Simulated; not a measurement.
# Ni3O8ClPb4, a composed functional: a self-consistent calculation at fixed positions

Program: an electronic-structure code (development build), plane waves with its own PAW datasets. The cell is a known structure type with other elements put in, at an estimated volume. It was generated, and needn't be a real material.

## Input

Lengths are in Å, energies in eV and positions fractional. Keys for the starting density, mixing and convergence are left out.

```yaml
crystal:
  lattice:
    - [3.891475, 0.0, 0.0]
    - [0.0, 3.891475, 0.0]
    - [0.0, 0.0, 15.21604]
  atoms:
    - { symbol: Ni, position: [0.0, 0.0, 0.5] }
    - { symbol: O, position: [0.0, 0.5, 0.5] }
    - { symbol: O, position: [0.5, 0.0, 0.5] }
    - { symbol: Cl, position: [0.0, 0.0, 0.0] }
    - { symbol: Pb, position: [0.5, 0.5, 0.1201] }
    - { symbol: Pb, position: [0.5, 0.5, 0.8799] }
    - { symbol: Pb, position: [0.5, 0.5, 0.3802] }
    - { symbol: Pb, position: [0.5, 0.5, 0.6198] }
    - { symbol: Ni, position: [0.0, 0.0, 0.244] }
    - { symbol: Ni, position: [0.0, 0.0, 0.756] }
    - { symbol: O, position: [0.0, 0.0, 0.37] }
    - { symbol: O, position: [0.0, 0.0, 0.63] }
    - { symbol: O, position: [0.0, 0.5, 0.212] }
    - { symbol: O, position: [0.5, 0.0, 0.212] }
    - { symbol: O, position: [0.0, 0.5, 0.788] }
    - { symbol: O, position: [0.5, 0.0, 0.788] }
kpoints:
  mp_grid: { grid: [5, 5, 2], shift: [0.5, 0.5, 0.5] }
magnetization:
  spin_polarized: false
scf:
  occupations: { method: fermi_dirac }
  lower_state_search: "off"
hamiltonian:
  pseudopotentials: { kind: paw }
  xc: { exchange: r2scan, correlation: pbe }
basis:
  ecutwfc: 500
```

## Result

- Free energy: -70838.7418 eV per cell, -4427.4214 eV per atom (its zero depends on the PAW datasets)
- Energy extrapolated to zero smearing: -70838.6285 eV per cell
- Valence electrons: 165
- k-points at the start of the run: 6
- Spin: not polarised

Electrons near each atom are the smooth valence density's integral over a sphere (radii in Å: Ni 1.38, O 0.95, Cl 1.28, Pb 1.40). The spheres may overlap, only waves up to 11 Å⁻¹ are summed, and the values aren't ionic charges.

| Atom | Electrons |
|---|---|
| Ni 1 | 18.28 |
| O 2 | 5.67 |
| O 3 | 5.67 |
| Cl 4 | 6.23 |
| Pb 5 | 11.86 |
| Pb 6 | 11.86 |
| Pb 7 | 11.71 |
| Pb 8 | 11.71 |
| Ni 9 | 17.85 |
| Ni 10 | 17.85 |
| O 11 | 5.63 |
| O 12 | 5.63 |
| O 13 | 5.65 |
| O 14 | 5.65 |
| O 15 | 5.65 |
| O 16 | 5.65 |

Long-wave Fourier components of the smooth valence density, as its integral over the cell times exp(-iG·r), in electrons:

| h k l | d, Å | Re | Im |
|---|---|---|---|
| 0 0 1 | 15.216 | -24.0 | 0.00 |
| 0 0 2 | 7.608 | -17.1 | 0.00 |
| 0 0 3 | 5.072 | -30.8 | 0.00 |
| 0 1 0 | 3.892 | 22.3 | 0.00 |
| 1 0 0 | 3.892 | 22.3 | 0.00 |
| 0 0 4 | 3.804 | 24.1 | 0.00 |
| 0 1 1 | 3.770 | -16.0 | 0.00 |
| 0 1 -1 | 3.770 | -16.0 | 0.00 |
| 1 0 1 | 3.770 | -16.0 | 0.00 |
| 1 0 -1 | 3.770 | -16.0 | 0.00 |
| 0 1 2 | 3.465 | -12.8 | 0.00 |
| 0 1 -2 | 3.465 | -12.8 | 0.00 |
| 1 0 2 | 3.465 | -12.8 | 0.00 |
| 1 0 -2 | 3.465 | -12.8 | 0.00 |

This state isn't known to be the ground state.
